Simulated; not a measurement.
# O2Br4Cs2Sn, r2SCAN: a self-consistent calculation at fixed positions

Program: an electronic-structure code (development build), plane waves with its own PAW datasets. The cell is a known structure type with other elements put in, then strained and with its atoms displaced. It was generated, and needn't be a real material.

## Input

Lengths are in Å, energies in eV and positions fractional. Keys for the starting density, mixing and convergence are left out.

```yaml
crystal:
  lattice:
    - [6.201959, 3.96831, -0.002088]
    - [6.211821, -3.983692, -0.00152]
    - [1.052162, -0.000877, -5.951548]
  atoms:
    - { symbol: O, position: [0.135583, 0.118297, 0.753216] }
    - { symbol: Br, position: [0.659445, 0.146373, 0.797024] }
    - { symbol: Br, position: [0.188705, 0.624641, 0.781206] }
    - { symbol: Cs, position: [0.310361, 0.359294, 0.315554] }
    - { symbol: O, position: [0.864102, 0.861267, 0.239355] }
    - { symbol: Br, position: [0.335723, 0.868494, 0.203375] }
    - { symbol: Br, position: [0.840471, 0.334637, 0.219686] }
    - { symbol: Sn, position: [0.030328, 0.000111, 0.996072] }
    - { symbol: Cs, position: [0.661114, 0.628926, 0.694224] }
kpoints:
  mp_grid: { grid: [3, 3, 3], shift: [0.0, 0.5, 0.5] }
magnetization:
  spin_polarized: false
scf:
  occupations: { method: fermi_dirac }
  lower_state_search: "off"
hamiltonian:
  pseudopotentials: { kind: paw }
  xc: r2scan
basis:
  ecutwfc: 500
```

## Result

- Free energy: -29722.1699 eV per cell, -3302.4633 eV per atom (its zero depends on the PAW datasets)
- Energy extrapolated to zero smearing: -29721.9593 eV per cell
- Valence electrons: 72
- k-points at the start of the run: 14
- Spin: not polarised

Electrons near each atom are the smooth valence density's integral over a sphere (radii in Å: O 0.95, Br 1.40, Cs 1.40, Sn 1.40). The spheres may overlap, only waves up to 11 Å⁻¹ are summed, and the values aren't ionic charges.

| Atom | Electrons |
|---|---|
| O 1 | 5.57 |
| Br 2 | 5.99 |
| Br 3 | 6.04 |
| Cs 4 | 6.68 |
| O 5 | 5.33 |
| Br 6 | 6.13 |
| Br 7 | 6.06 |
| Sn 8 | 12.47 |
| Cs 9 | 6.68 |

Long-wave Fourier components of the smooth valence density, as its integral over the cell times exp(-iG·r), in electrons:

| h k l | d, Å | Re | Im |
|---|---|---|---|
| 0 1 0 | 6.673 | 11.2 | -1.16 |
| 1 0 0 | 6.658 | 12.4 | -3.46 |
| 1 1 0 | 6.112 | 14.0 | -2.85 |
| 0 0 1 | 5.951 | 12.7 | 0.52 |
| 1 1 1 | 4.692 | 16.0 | 0.22 |
| 0 1 1 | 4.667 | 14.0 | -0.56 |
| 1 0 1 | 4.663 | 11.5 | -2.95 |
| 0 1 -1 | 4.246 | 13.0 | 1.06 |
| 1 0 -1 | 4.241 | 10.8 | -0.07 |
| 1 -1 0 | 3.976 | 12.1 | -0.70 |
| 1 1 -1 | 3.935 | 9.10 | -3.47 |
| 1 2 0 | 3.630 | 8.62 | -3.34 |
| 2 1 0 | 3.623 | 8.65 | -2.59 |
| 1 2 1 | 3.338 | 8.98 | -1.29 |

This state isn't known to be the ground state.
